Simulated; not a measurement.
# Mo4N2, a composed functional: a self-consistent calculation at fixed positions

Program: an electronic-structure code (development build), plane waves with its own PAW datasets. The cell is strained, with displaced atoms. It was generated, and needn't be a real material.

## Input

Lengths are in Å, energies in eV and positions fractional. Keys for the starting density, mixing and convergence are left out.

```yaml
crystal:
  lattice:
    - [0.025266, 4.105135, -0.014643]
    - [4.316109, 0.025266, 0.026278]
    - [2.14566, 2.079146, -4.15405]
  atoms:
    - { symbol: Mo, position: [0.269503, 0.205431, 0.492396] }
    - { symbol: Mo, position: [0.938999, 0.480729, 0.020136] }
    - { symbol: Mo, position: [0.456079, 0.027653, 0.007937] }
    - { symbol: Mo, position: [0.782779, 0.723974, 0.514257] }
    - { symbol: "N", position: [0.002999, 0.959222, 0.01101] }
    - { symbol: "N", position: [0.785042, 0.234063, 0.483439] }
kpoints:
  mp_grid: { grid: [5, 5, 4], shift: [0.0, 0.5, 0.0] }
magnetization:
  spin_polarized: false
scf:
  occupations: { method: fermi_dirac, width: 0.062 }
hamiltonian:
  pseudopotentials: { kind: paw }
  xc:
    exchange: { pbe: { weight: 1.0, kappa: 0.471, mu: 0.1743 } }
    correlation: { pbe: { weight: 1.0, beta: 0.0891 } }
basis:
  ecutwfc: 420
```

## Result

- Free energy: -20410.9357 eV per cell, -3401.8226 eV per atom (its zero depends on the PAW datasets)
- Energy extrapolated to zero smearing: -20410.9135 eV per cell
- Valence electrons: 66
- k-points at the start of the run: 51
- Spin: not polarised

Electrons near each atom are the smooth valence density's integral over a sphere (radii in Å: Mo 1.40, N 1.02). The spheres may overlap, only waves up to 11 Å⁻¹ are summed, and the values aren't ionic charges.

| Atom | Electrons |
|---|---|
| Mo 1 | 13.09 |
| Mo 2 | 13.12 |
| Mo 3 | 13.16 |
| Mo 4 | 12.95 |
| N 5 | 5.21 |
| N 6 | 5.22 |

Long-wave Fourier components of the smooth valence density, as its integral over the cell times exp(-iG·r), in electrons:

| h k l | d, Å | Re | Im |
|---|---|---|---|
| 0 0 1 | 4.160 | -0.04 | -2.07 |
| 0 1 0 | 3.850 | 5.06 | -5.39 |
| 0 1 1 | 3.812 | 0.28 | 1.82 |
| 1 0 1 | 3.691 | 1.12 | -3.34 |
| 1 0 0 | 3.671 | 4.95 | 4.30 |
| 1 1 1 | 2.992 | 0.27 | -2.08 |
| 1 -1 0 | 2.957 | -0.06 | -10.9 |
| 1 1 0 | 2.433 | -17.5 | -3.86 |
| 1 1 2 | 2.425 | -17.7 | -1.16 |
| 1 -1 1 | 2.425 | -17.0 | 0.03 |
| 1 -1 -1 | 2.395 | -16.1 | -2.58 |
| 0 1 -1 | 2.346 | 2.64 | 1.29 |
| 0 1 2 | 2.320 | 5.23 | -2.39 |
| 1 0 2 | 2.305 | 4.42 | 1.33 |

This state isn't known to be the ground state.
